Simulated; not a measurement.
# B2Te4, a composed functional: a self-consistent calculation at fixed positions

Program: an electronic-structure code (development build), plane waves with its own PAW datasets. The cell is a known structure type with other elements put in, at an estimated volume. It was generated, and needn't be a real material.

## Input

Lengths are in Å, energies in eV and positions fractional. Keys for the starting density, mixing and convergence are left out.

```yaml
crystal:
  lattice:
    - [0.0, 0.0, 5.898347]
    - [4.99721, -3.087416, 2.949173]
    - [4.99721, 3.087416, -2.949173]
  atoms:
    - { symbol: B, position: [0.0, 0.0, 0.0] }
    - { symbol: B, position: [0.5, 0.0, 0.0] }
    - { symbol: Te, position: [0.202, 0.919, 0.323] }
    - { symbol: Te, position: [0.798, 0.081, 0.677] }
    - { symbol: Te, position: [0.298, 0.323, 0.919] }
    - { symbol: Te, position: [0.702, 0.677, 0.081] }
kpoints:
  mp_grid: { grid: [4, 4, 4], shift: [0.0, 0.0, 0.0] }
magnetization:
  spin_polarized: false
scf:
  occupations: { method: cold, width: 0.1856 }
  lower_state_search: "off"
hamiltonian:
  pseudopotentials: { kind: paw }
  xc: { exchange: r2scan, correlation: pbesol }
basis:
  ecutwfc: 500
```

## Result

- Free energy: -28321.5486 eV per cell, -4720.2581 eV per atom (its zero depends on the PAW datasets)
- Energy extrapolated to zero smearing: -28321.5396 eV per cell
- Valence electrons: 70
- k-points at the start of the run: 18
- Spin: not polarised

Electrons near each atom are the smooth valence density's integral over a sphere (radii in Å: B 1.15, Te 1.40). The spheres may overlap, only waves up to 11 Å⁻¹ are summed, and the values aren't ionic charges.

| Atom | Electrons |
|---|---|
| B 1 | 3.88 |
| B 2 | 3.88 |
| Te 3 | 14.51 |
| Te 4 | 14.51 |
| Te 5 | 14.51 |
| Te 6 | 14.51 |

Long-wave Fourier components of the smooth valence density, as its integral over the cell times exp(-iG·r), in electrons:

| h k l | d, Å | Re | Im |
|---|---|---|---|
| 0 0 1 | 5.253 | 15.9 | 0.00 |
| 0 1 0 | 5.253 | 15.9 | 0.00 |
| 0 1 1 | 4.997 | 7.13 | 0.00 |
| 1 1 1 | 3.244 | -38.2 | 0.00 |
| 1 -1 -1 | 3.244 | 38.2 | 0.00 |
| 1 0 -2 | 3.244 | -38.2 | 0.00 |
| 1 2 0 | 3.244 | 38.2 | 0.00 |
| 0 1 -1 | 3.087 | -28.7 | 0.00 |
| 2 1 -1 | 2.949 | 39.9 | 0.00 |
| 0 1 2 | 2.932 | -4.29 | 0.00 |
| 0 2 1 | 2.932 | -4.29 | 0.00 |
| 1 0 1 | 2.638 | -13.0 | 0.00 |
| 1 -1 0 | 2.638 | 13.0 | 0.00 |
| 1 1 -2 | 2.638 | -13.0 | 0.00 |

This state isn't known to be the ground state.
